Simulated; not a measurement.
# C4O4, PBE: a self-consistent calculation at fixed positions

Program: an electronic-structure code (development build), plane waves with its own PAW datasets. The cell is strained, with displaced atoms. It was generated, and needn't be a real material.

## Input

Lengths are in Å, energies in eV and positions fractional. Keys for the starting density, mixing and convergence are left out.

```yaml
crystal:
  lattice:
    - [5.63415727, 0.07624985, -0.10788487]
    - [0.07624985, 5.66441593, 0.01967614]
    - [-0.10788487, 0.01967614, 5.66209889]
  atoms:
    - { symbol: C, position: [0.96072663, 0.95039592, 0.959455] }
    - { symbol: C, position: [0.52294009, 0.03170962, 0.43259376] }
    - { symbol: C, position: [0.45515509, 0.54886574, 0.04055118] }
    - { symbol: C, position: [0.03878478, 0.45922611, 0.54994512] }
    - { symbol: O, position: [0.04826206, 0.08689726, 0.07367142] }
    - { symbol: O, position: [0.41577737, 0.9469247, 0.56844834] }
    - { symbol: O, position: [0.56231118, 0.41402309, 0.9305993] }
    - { symbol: O, position: [0.93880234, 0.57152524, 0.42659135] }
kpoints:
  mp_grid: { grid: [3, 3, 3], shift: [0.5, 0.5, 0.0] }
magnetization:
  spin_polarized: false
scf:
  occupations: { method: fermi_dirac, width: 0.0113 }
  lower_state_search: "off"
hamiltonian:
  pseudopotentials: { kind: paw }
  xc: pbe
basis:
  ecutwfc: 420
```

## Result

- Free energy: -3266.1740 eV per cell, -408.2717 eV per atom (its zero depends on the PAW datasets)
- Energy extrapolated to zero smearing: -3266.1740 eV per cell
- Valence electrons: 40
- k-points at the start of the run: 14
- Spin: not polarised

Electrons near each atom are the smooth valence density's integral over a sphere (radii in Å: C 1.06, O 0.95). The spheres may overlap, only waves up to 11 Å⁻¹ are summed, and the values aren't ionic charges.

| Atom | Electrons |
|---|---|
| C 1 | 4.78 |
| C 2 | 4.85 |
| C 3 | 4.57 |
| C 4 | 5.07 |
| O 5 | 6.01 |
| O 6 | 6.03 |
| O 7 | 5.93 |
| O 8 | 6.11 |

Long-wave Fourier components of the smooth valence density, as its integral over the cell times exp(-iG·r), in electrons:

| h k l | d, Å | Re | Im |
|---|---|---|---|
| 0 1 0 | 5.663 | 0.28 | -0.97 |
| 0 0 1 | 5.659 | 0.26 | -0.60 |
| 1 0 0 | 5.630 | 0.51 | -0.69 |
| 1 0 -1 | 4.070 | -0.65 | 5.64 |
| 1 1 0 | 4.048 | -0.35 | -4.02 |
| 0 1 1 | 4.018 | -0.04 | -5.52 |
| 0 1 -1 | 3.987 | -0.45 | -4.69 |
| 1 -1 0 | 3.939 | -0.60 | -4.76 |
| 1 0 1 | 3.917 | 0.28 | -3.21 |
| 1 1 -1 | 3.327 | 22.4 | -0.42 |
| 1 -1 -1 | 3.283 | 20.5 | 2.35 |
| 1 1 1 | 3.258 | 21.6 | 2.20 |
| 1 -1 1 | 3.185 | 21.8 | 0.86 |
| 0 2 0 | 2.831 | 16.4 | -0.47 |

This state isn't known to be the ground state.
